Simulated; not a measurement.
# Se6Tm6, PBE: a self-consistent calculation at fixed positions

Program: an electronic-structure code (development build), plane waves with its own PAW datasets. The cell is a slab in vacuum. It was generated, and needn't be a real material.

## Input

Lengths are in Å, energies in eV and positions fractional. Keys for the starting density, mixing and convergence are left out.

```yaml
crystal:
  lattice:
    - [3.822493, 0.0, 0.0]
    - [1.929483, -3.383705, 0.0]
    - [0.0, 0.0, 30.884723]
  atoms:
    - { symbol: Se, position: [0.082156, 0.071045, 0.022906] }
    - { symbol: Se, position: [0.414071, 0.368514, 0.135186] }
    - { symbol: Se, position: [0.697202, 0.741511, 0.225669] }
    - { symbol: Se, position: [0.982674, 0.114808, 0.332705] }
    - { symbol: Se, position: [0.273598, 0.402209, 0.434816] }
    - { symbol: Se, position: [0.703881, 0.745188, 0.537915] }
    - { symbol: Tm, position: [0.735754, 0.764646, 0.07367] }
    - { symbol: Tm, position: [0.019191, 0.148363, 0.17762] }
    - { symbol: Tm, position: [0.357767, 0.367999, 0.27754] }
    - { symbol: Tm, position: [0.636091, 0.696717, 0.387577] }
    - { symbol: Tm, position: [0.047908, 0.036463, 0.49663] }
    - { symbol: Tm, position: [0.335657, 0.380035, 0.587829] }
kpoints:
  mp_grid: { grid: [5, 5, 1], shift: [0.0, 0.0, 0.0] }
magnetization:
  spin_polarized: false
scf:
  occupations: { method: fermi_dirac }
  lower_state_search: "off"
hamiltonian:
  pseudopotentials: { kind: paw }
  xc: pbe
basis:
  ecutwfc: 420
```

## Result

- Free energy: -110299.2150 eV per cell, -9191.6012 eV per atom (its zero depends on the PAW datasets)
- Energy extrapolated to zero smearing: -110298.2054 eV per cell
- Valence electrons: 234
- k-points at the start of the run: 13
- Spin: not polarised

Electrons near each atom are the smooth valence density's integral over a sphere (radii in Å: Se 1.40, Tm 1.40). The spheres may overlap, only waves up to 11 Å⁻¹ are summed, and the values aren't ionic charges.

| Atom | Electrons |
|---|---|
| Se 1 | 15.07 |
| Se 2 | 15.47 |
| Se 3 | 15.44 |
| Se 4 | 15.35 |
| Se 5 | 15.36 |
| Se 6 | 15.59 |
| Tm 7 | 20.96 |
| Tm 8 | 21.39 |
| Tm 9 | 21.09 |
| Tm 10 | 21.14 |
| Tm 11 | 21.23 |
| Tm 12 | 21.02 |

Long-wave Fourier components of the smooth valence density, as the integral over the cell of the density times exp(-iG·r), in electrons:

| h k l | d, Å | Re | Im |
|---|---|---|---|
| 0 0 1 | 30.885 | -42.4 | -103 |
| 0 0 2 | 15.442 | 29.6 | -32.0 |
| 0 0 3 | 10.295 | -22.3 | -1.73 |
| 0 0 4 | 7.721 | 4.45 | -28.3 |
| 0 0 5 | 6.177 | 12.0 | 4.21 |
| 0 0 6 | 5.147 | -8.36 | -23.2 |
| 0 0 7 | 4.412 | 6.66 | -9.71 |
| 0 0 8 | 3.861 | -3.82 | -15.8 |
| 0 0 9 | 3.432 | -31.8 | -5.66 |
| 0 1 0 | 3.384 | -0.29 | -13.5 |
| 0 1 1 | 3.364 | 7.28 | 1.87 |
| 0 1 -1 | 3.364 | 24.4 | 2.85 |
| 1 1 0 | 3.336 | -17.0 | -7.15 |
| 1 0 0 | 3.321 | 3.98 | -4.92 |

This state isn't known to be the ground state. Spin polarisation was switched off, and a magnetic state may lie much lower.
